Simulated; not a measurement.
# HgSnCu2S4, LDA: a self-consistent calculation at fixed positions

Program: an electronic-structure code (development build), plane waves with its own PAW datasets. The cell is strained, with displaced atoms. It was generated, and needn't be a real material.

## Input

Lengths are in Å, energies in eV and positions fractional. Keys for the starting density, mixing and convergence are left out.

```yaml
crystal:
  lattice:
    - [0.157116, 5.652469, -0.034463]
    - [5.50299, 0.157116, 0.085018]
    - [2.747317, 2.93833, -5.563962]
  atoms:
    - { symbol: Hg, position: [0.971007, 0.998846, 0.974025] }
    - { symbol: Sn, position: [0.461983, 0.484208, 0.0509] }
    - { symbol: Cu, position: [0.192706, 0.711475, 0.527531], spin: 1, spin_axis: [0.91422, 0.28548, 0.28759] }
    - { symbol: Cu, position: [0.75648, 0.262112, 0.481048], spin: 1, spin_axis: [0.1946, 0.39278, -0.89881] }
    - { symbol: S, position: [0.584724, 0.558612, 0.278485] }
    - { symbol: S, position: [0.422906, 0.867824, 0.739127] }
    - { symbol: S, position: [0.106628, 0.08057, 0.295864] }
    - { symbol: S, position: [0.887699, 0.325003, 0.772838] }
kpoints:
  mp_grid: { grid: [4, 4, 3], shift: [0.5, 0.0, 0.5] }
magnetization:
  noncollinear: true
  spin_orbit: false
scf:
  occupations: { method: fermi_dirac, width: 0.0274 }
hamiltonian:
  pseudopotentials: { kind: paw }
  xc: lda
basis:
  ecutwfc: 420
```

## Result

- Free energy: -35990.7944 eV per cell, -4498.8493 eV per atom (its zero depends on the PAW datasets)
- Energy extrapolated to zero smearing: -35990.7944 eV per cell
- Valence electrons: 96
- k-points at the start of the run: 24
- Spin: spinor wavefunctions, with every site's spin moment under 0.01 μB

Electrons near each atom are the smooth valence density's integral over a sphere (radii in Å: Hg 1.40, Sn 1.40, Cu 1.40, S 1.32). The spheres may overlap, only waves up to 11 Å⁻¹ are summed, and the values aren't ionic charges.

| Atom | Electrons |
|---|---|
| Hg 1 | 19.00 |
| Sn 2 | 12.52 |
| Cu 3 | 18.57 |
| Cu 4 | 18.70 |
| S 5 | 5.60 |
| S 6 | 5.28 |
| S 7 | 5.37 |
| S 8 | 5.98 |

Long-wave Fourier components of the smooth valence density, as its integral over the cell times exp(-iG·r), in electrons:

| h k l | d, Å | Re | Im |
|---|---|---|---|
| 0 0 1 | 5.587 | -8.43 | 0.33 |
| 1 0 1 | 5.066 | 1.94 | 7.08 |
| 1 0 0 | 5.012 | 11.3 | 1.77 |
| 0 1 0 | 4.992 | 0.94 | -2.69 |
| 0 1 1 | 4.872 | 5.21 | 6.02 |
| 1 1 1 | 4.054 | -6.53 | -3.99 |
| 1 -1 0 | 3.831 | -7.44 | 2.92 |
| 1 1 0 | 3.302 | 51.9 | 1.11 |
| 1 1 2 | 3.261 | 49.4 | 21.3 |
| 1 -1 1 | 3.205 | 46.0 | -6.33 |
| 1 0 2 | 3.128 | 1.53 | 10.2 |
| 0 1 -1 | 3.128 | 13.4 | -5.59 |
| 1 -1 -1 | 3.115 | 50.6 | 17.6 |
| 1 0 -1 | 3.090 | -3.16 | -5.36 |

This state isn't known to be the ground state.
